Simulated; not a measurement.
# In3, PBE: a self-consistent calculation at fixed positions

Program: an electronic-structure code (development build), plane waves with its own PAW datasets. The system is an isolated atom, molecule or cluster in a periodic box.

## Input

Lengths are in Å, energies in eV and positions fractional. Keys for the starting density, mixing and convergence are left out.

```yaml
crystal:
  lattice:
    - [12.403578, 0.0, 0.0]
    - [0.0, 12.403578, 0.0]
    - [0.0, 0.0, 12.403578]
  atoms:
    - { symbol: In, position: [0.5, 0.5, 0.5] }
    - { symbol: In, position: [0.5, 0.620749023, 0.692189901] }
    - { symbol: In, position: [0.5, 0.620749023, 0.307810099] }
kpoints:
  mp_grid: { grid: [1, 1, 1], shift: [0.0, 0.0, 0.0] }
magnetization:
  spin_polarized: false
scf:
  occupations: { method: gaussian, width: 0.082 }
  lower_state_search: "off"
hamiltonian:
  pseudopotentials: { kind: paw }
  xc: pbe
basis:
  ecutwfc: 420
```

## Result

- Free energy: -16788.9795 eV per cell, -5596.3265 eV per atom (its zero depends on the PAW datasets)
- Energy extrapolated to zero smearing: -16788.9112 eV per cell
- Valence electrons: 39
- k-points at the start of the run: 1
- Spin: not polarised

Electrons near each atom are the smooth valence density's integral over a sphere (radii in Å: In 1.40). The spheres may overlap, only waves up to 11 Å⁻¹ are summed, and the values aren't ionic charges.

| Atom | Electrons |
|---|---|
| In 1 | 11.40 |
| In 2 | 11.30 |
| In 3 | 11.30 |

Long-wave Fourier components of the smooth valence density, as its integral over the cell times exp(-iG·r), in electrons:

| h k l | d, Å | Re | Im |
|---|---|---|---|
| 0 0 1 | 12.404 | -21.4 | 0.00 |
| 0 1 0 | 12.404 | -30.6 | 17.1 |
| 1 0 0 | 12.404 | -37.5 | 0.00 |
| 0 1 1 | 8.771 | 18.2 | -5.82 |
| 0 1 -1 | 8.771 | 18.2 | -5.82 |
| 1 0 1 | 8.771 | 20.6 | 0.00 |
| 1 0 -1 | 8.771 | 20.6 | 0.00 |
| 1 1 0 | 8.771 | 29.4 | -16.5 |
| 1 -1 0 | 8.771 | 29.4 | 16.5 |
| 1 1 1 | 7.161 | -17.5 | 5.61 |
| 1 1 -1 | 7.161 | -17.5 | 5.61 |
| 1 -1 1 | 7.161 | -17.5 | -5.61 |
| 1 -1 -1 | 7.161 | -17.5 | -5.61 |
| 0 0 2 | 6.202 | -5.32 | 0.00 |

This state isn't known to be the ground state.
